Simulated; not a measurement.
# Ba2O6NH3, a composed functional: a self-consistent calculation at fixed positions

Program: an electronic-structure code (development build), plane waves with its own PAW datasets. The cell is a slab in vacuum. It was generated, and needn't be a real material.

## Input

Lengths are in Å, energies in eV and positions fractional. Keys for the starting density, mixing and convergence are left out.

```yaml
crystal:
  lattice:
    - [6.726524, 0.0, 0.0]
    - [3.320041, 5.871518, 0.0]
    - [0.0, 0.0, 18.90799868]
  atoms:
    - { symbol: Ba, position: [0.337307, 0.328476, 0.54859949] }
    - { symbol: Ba, position: [0.671269, 0.663595, 0.54847398] }
    - { symbol: O, position: [0.183194, 0.99965, 0.54813243] }
    - { symbol: O, position: [0.006318, 0.818563, 0.5493617] }
    - { symbol: O, position: [0.823568, 0.184116, 0.5504548] }
    - { symbol: "N", position: [0.004189, 0.002071, 0.54731469] }
    - { symbol: O, position: [0.447832, 0.551711, 0.4495452] }
    - { symbol: O, position: [0.553041, 0.998662, 0.45210415] }
    - { symbol: O, position: [0.999932, 0.455164, 0.45020623] }
    - { symbol: H, position: [0.310801, 0.687581, 0.45115481] }
    - { symbol: H, position: [0.694448, 0.001428, 0.4512111] }
    - { symbol: H, position: [0.004275, 0.301587, 0.45047628] }
kpoints:
  mp_grid: { grid: [3, 3, 1], shift: [0.0, 0.0, 0.0] }
magnetization:
  spin_polarized: false
scf:
  occupations: { method: fermi_dirac }
  lower_state_search: "off"
hamiltonian:
  pseudopotentials: { kind: paw }
  xc: { exchange: { b88: 0.42, slater: 0.58 }, correlation: pbesol }
efield:
  axis: 3
  dipole_correction: true
basis:
  ecutwfc: 420
```

## Result

- Free energy: -15434.3694 eV per cell, -1286.1975 eV per atom (its zero depends on the PAW datasets)
- Energy extrapolated to zero smearing: -15434.3516 eV per cell
- Valence electrons: 64
- k-points at the start of the run: 5
- Spin: not polarised

Electrons near each atom are the smooth valence density's integral over a sphere (radii in Å: Ba 1.40, O 0.95, N 1.02, H 0.66). The spheres may overlap, only waves up to 11 Å⁻¹ are summed, and the values aren't ionic charges.

| Atom | Electrons |
|---|---|
| Ba 1 | 7.36 |
| Ba 2 | 7.36 |
| O 3 | 6.11 |
| O 4 | 6.02 |
| O 5 | 6.02 |
| N 6 | 7.12 |
| O 7 | 5.73 |
| O 8 | 5.71 |
| O 9 | 5.64 |
| H 10 | 1.17 |
| H 11 | 1.07 |
| H 12 | 0.92 |

Long-wave Fourier components of the smooth valence density, as its integral over the cell times exp(-iG·r), in electrons:

| h k l | d, Å | Re | Im |
|---|---|---|---|
| 0 0 1 | 18.908 | -60.0 | 5.94 |
| 0 0 2 | 9.454 | 49.2 | -10.5 |
| 0 0 3 | 6.303 | -33.8 | 12.8 |
| 0 1 0 | 5.872 | 2.12 | 0.01 |
| 1 0 0 | 5.855 | 2.34 | -0.21 |
| 1 1 0 | 5.818 | 2.24 | -0.25 |
| 0 1 1 | 5.607 | -1.95 | 3.90 |
| 0 1 -1 | 5.607 | -2.34 | -3.96 |
| 1 0 1 | 5.593 | -2.32 | 4.06 |
| 1 0 -1 | 5.593 | -2.28 | -3.64 |
| 1 1 1 | 5.561 | -2.02 | 4.06 |
| 1 1 -1 | 5.561 | -2.36 | -3.57 |
| 0 1 2 | 4.988 | 1.79 | -7.36 |
| 0 1 -2 | 4.988 | 2.51 | 7.47 |

This state isn't known to be the ground state.
